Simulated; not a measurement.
# F6Rh2, PBE with spin-orbit coupling: a self-consistent calculation at fixed positions

Program: an electronic-structure code (development build), plane waves with its own PAW datasets. The cell is strained, with displaced atoms. It was generated, and needn't be a real material.

## Input

Lengths are in Å, energies in eV and positions fractional. Keys for the starting density, mixing and convergence are left out.

```yaml
crystal:
  lattice:
    - [2.300256, -1.653782, -4.110094]
    - [0.001437, 2.803399, -4.093902]
    - [3.172627, 1.641154, 4.099608]
  atoms:
    - { symbol: F, position: [0.88258, 0.588273, 0.695733] }
    - { symbol: F, position: [0.245527, 0.89648, 0.746622] }
    - { symbol: F, position: [0.64027, 0.268893, 0.742809] }
    - { symbol: F, position: [0.060349, 0.424962, 0.274399] }
    - { symbol: F, position: [0.778121, 0.119354, 0.257574] }
    - { symbol: F, position: [0.341182, 0.819926, 0.195519] }
    - { symbol: Rh, position: [0.020515, 0.001244, 0.995194], spin: 1, spin_axis: [0.58348, 0.30182, 0.75396] }
    - { symbol: Rh, position: [0.532241, 0.493398, 0.55717], spin: 1, spin_axis: [0.58348, 0.30182, 0.75396] }
kpoints:
  mp_grid: { grid: [4, 4, 4], shift: [0.0, 0.0, 0.0] }
magnetization:
  noncollinear: true
  spin_orbit: true
scf:
  occupations: { method: cold, width: 0.0508 }
hamiltonian:
  pseudopotentials: { kind: paw_fr }
  xc: pbe
basis:
  ecutwfc: 420
```

## Result

- Free energy: -17647.9846 eV per cell, -2205.9981 eV per atom (its zero depends on the PAW datasets)
- Energy extrapolated to zero smearing: -17647.9854 eV per cell
- Valence electrons: 76
- k-points at the start of the run: 64
- Spin: spinor wavefunctions, with every site's spin moment under 0.01 μB

Electrons near each atom are the smooth valence density's integral over a sphere (radii in Å: F 0.96, Rh 1.40). The spheres may overlap, only waves up to 11 Å⁻¹ are summed, and the values aren't ionic charges.

| Atom | Electrons |
|---|---|
| F 1 | 6.79 |
| F 2 | 6.78 |
| F 3 | 7.12 |
| F 4 | 6.66 |
| F 5 | 6.70 |
| F 6 | 7.07 |
| Rh 7 | 17.90 |
| Rh 8 | 17.82 |

Long-wave Fourier components of the smooth valence density, as the integral over the cell of the density times exp(-iG·r), in electrons:

| h k l | d, Å | Re | Im |
|---|---|---|---|
| 0 0 1 | 4.635 | -0.78 | 5.07 |
| 1 0 0 | 4.151 | 4.50 | 2.32 |
| 0 1 0 | 4.127 | 0.59 | -1.23 |
| 1 1 -1 | 4.101 | 2.75 | -7.53 |
| 1 0 -1 | 3.680 | 23.9 | -0.10 |
| 0 1 -1 | 3.665 | 28.5 | 7.98 |
| 1 1 0 | 3.664 | 28.6 | -8.03 |
| 1 0 1 | 2.718 | 12.0 | -11.2 |
| 0 1 1 | 2.711 | 19.5 | -3.37 |
| 1 1 -2 | 2.696 | 16.1 | 6.10 |
| 1 -1 0 | 2.507 | -0.52 | -7.01 |
| 2 1 -1 | 2.496 | 6.90 | -2.00 |
| 1 2 -1 | 2.481 | 6.78 | 3.48 |
| 1 1 1 | 2.340 | 4.31 | 3.16 |

This state isn't known to be the ground state.
